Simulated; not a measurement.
# CoCa2N2, HSE06: a self-consistent calculation at fixed positions

Program: an electronic-structure code (development build), plane waves with its own PAW datasets. The cell is a known structure type with other elements put in, at an estimated volume. It was generated, and needn't be a real material.

## Input

Lengths are in Å, energies in eV and positions fractional. Keys for the starting density, mixing and convergence are left out.

```yaml
crystal:
  lattice:
    - [0.0, 3.538226, 0.0]
    - [3.538226, 0.0, 0.0]
    - [1.769113, 1.769113, -6.249187]
  atoms:
    - { symbol: Co, position: [0.0, 0.0, 0.0], spin: 3.0 }
    - { symbol: Ca, position: [0.336, 0.336, 0.328] }
    - { symbol: Ca, position: [0.664, 0.664, 0.672] }
    - { symbol: "N", position: [0.1455, 0.1455, 0.709] }
    - { symbol: "N", position: [0.8545, 0.8545, 0.291] }
kpoints:
  mp_grid: { grid: [5, 5, 3], shift: [0, 0, 0] }
magnetization:
  spin_polarized: true
scf:
  occupations: { method: fermi_dirac, width: 0.141 }
hamiltonian:
  pseudopotentials: { kind: paw }
  xc: hse06
basis:
  ecutwfc: 420
```

## Result

- Free energy: -9530.7951 eV per cell, -1906.1590 eV per atom (its zero depends on the PAW datasets)
- Energy extrapolated to zero smearing: -9530.7945 eV per cell
- Valence electrons: 47
- k-points at the start of the run: 24
- Spin: collinear
- Total spin moment of the cell: about 3.0 μB

Electrons near each atom are the smooth valence density's integral over a sphere (radii in Å: Co 1.39, Ca 1.40, N 1.02). The spheres may overlap, only waves up to 11 Å⁻¹ are summed, and the values aren't ionic charges. The spin moments are the program's own, from other spheres that don't overlap.

| Atom | Electrons | Spin moment, μB |
|---|---|---|
| Co 1 | 16.94 | 2.30 |
| Ca 2 | 8.64 | 0.01 |
| Ca 3 | 8.64 | 0.01 |
| N 4 | 4.89 | 0.18 |
| N 5 | 4.89 | 0.18 |

Long-wave Fourier components of the smooth valence density, as its integral over the cell times exp(-iG·r), in electrons:

| h k l | d, Å | Re | Im |
|---|---|---|---|
| 0 0 1 | 6.249 | 5.22 | 0.00 |
| 0 1 0 | 3.404 | 11.6 | 0.00 |
| 0 1 1 | 3.404 | 11.6 | 0.00 |
| 1 0 0 | 3.404 | 11.6 | 0.00 |
| 1 0 1 | 3.404 | 11.6 | 0.00 |
| 0 0 2 | 3.125 | -0.36 | 0.00 |
| 0 1 2 | 2.697 | 16.1 | 0.00 |
| 0 1 -1 | 2.697 | 16.1 | 0.00 |
| 1 0 2 | 2.697 | 16.1 | 0.00 |
| 1 0 -1 | 2.697 | 16.1 | 0.00 |
| 1 1 1 | 2.502 | 26.5 | 0.00 |
| 1 -1 0 | 2.502 | 26.5 | 0.00 |
| 1 1 0 | 2.323 | 5.10 | 0.00 |
| 1 1 2 | 2.323 | 5.10 | 0.00 |

This state isn't known to be the ground state. A hybrid can settle in a wrong state on a partly filled d or f shell, so these values are doubtful.
